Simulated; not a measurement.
# I2Yb2S4, r2SCAN: a self-consistent calculation at fixed positions

Program: an electronic-structure code (development build), plane waves with its own PAW datasets. The cell is a known structure type with other elements put in, at an estimated volume. It was generated, and needn't be a real material.

## Input

Lengths are in Å, energies in eV and positions fractional. Keys for the starting density, mixing and convergence are left out.

```yaml
crystal:
  lattice:
    - [0.0, 5.894736, 0.0]
    - [5.894736, 0.0, 0.0]
    - [2.947368, 2.947368, -6.495105]
  atoms:
    - { symbol: I, position: [0.5, 0.5, 0.0] }
    - { symbol: I, position: [0.25, 0.75, 0.5] }
    - { symbol: Yb, position: [0.0, 0.0, 0.0] }
    - { symbol: Yb, position: [0.75, 0.25, 0.5] }
    - { symbol: S, position: [0.29, 0.29, 0.42] }
    - { symbol: S, position: [0.04, 0.54, 0.92] }
    - { symbol: S, position: [0.46, 0.96, 0.08] }
    - { symbol: S, position: [0.71, 0.71, 0.58] }
kpoints:
  mp_grid: { grid: [4, 4, 3], shift: [0.0, 0.0, 0.5] }
magnetization:
  spin_polarized: false
scf:
  occupations: { method: fermi_dirac, width: 0.0105 }
  lower_state_search: standard
hamiltonian:
  pseudopotentials: { kind: paw }
  xc: r2scan
basis:
  ecutwfc: 500
```

## Result

- Free energy: -46293.3256 eV per cell, -5786.6657 eV per atom (its zero depends on the PAW datasets)
- Energy extrapolated to zero smearing: -46293.3222 eV per cell
- Valence electrons: 106
- k-points at the start of the run: 17
- Spin: not polarised

Electrons near each atom are the smooth valence density's integral over a sphere (radii in Å: I 1.40, Yb 1.40, S 1.32). The spheres may overlap, only waves up to 11 Å⁻¹ are summed, and the values aren't ionic charges.

| Atom | Electrons |
|---|---|
| I 1 | 14.94 |
| I 2 | 14.94 |
| Yb 3 | 21.89 |
| Yb 4 | 21.89 |
| S 5 | 5.20 |
| S 6 | 5.20 |
| S 7 | 5.20 |
| S 8 | 5.20 |

Long-wave Fourier components of the smooth valence density, as its integral over the cell times exp(-iG·r), in electrons:

| h k l | d, Å | Re | Im |
|---|---|---|---|
| 0 1 0 | 5.368 | 4.23 | -4.23 |
| 0 1 1 | 5.368 | 4.23 | 4.23 |
| 1 0 0 | 5.368 | 4.23 | 4.23 |
| 1 0 1 | 5.368 | 4.23 | -4.23 |
| 1 1 0 | 3.508 | 46.6 | 0.00 |
| 1 1 2 | 3.508 | 46.6 | 0.00 |
| 1 -1 1 | 3.508 | 46.6 | 0.00 |
| 1 -1 -1 | 3.508 | 46.6 | 0.00 |
| 0 1 2 | 3.490 | 11.1 | -11.1 |
| 0 1 -1 | 3.490 | 11.1 | 11.1 |
| 1 0 2 | 3.490 | 11.1 | 11.1 |
| 1 0 -1 | 3.490 | 11.1 | -11.1 |
| 0 0 2 | 3.248 | 62.8 | 0.00 |
| 0 2 1 | 2.947 | 62.5 | 0.00 |

This state isn't known to be the ground state.
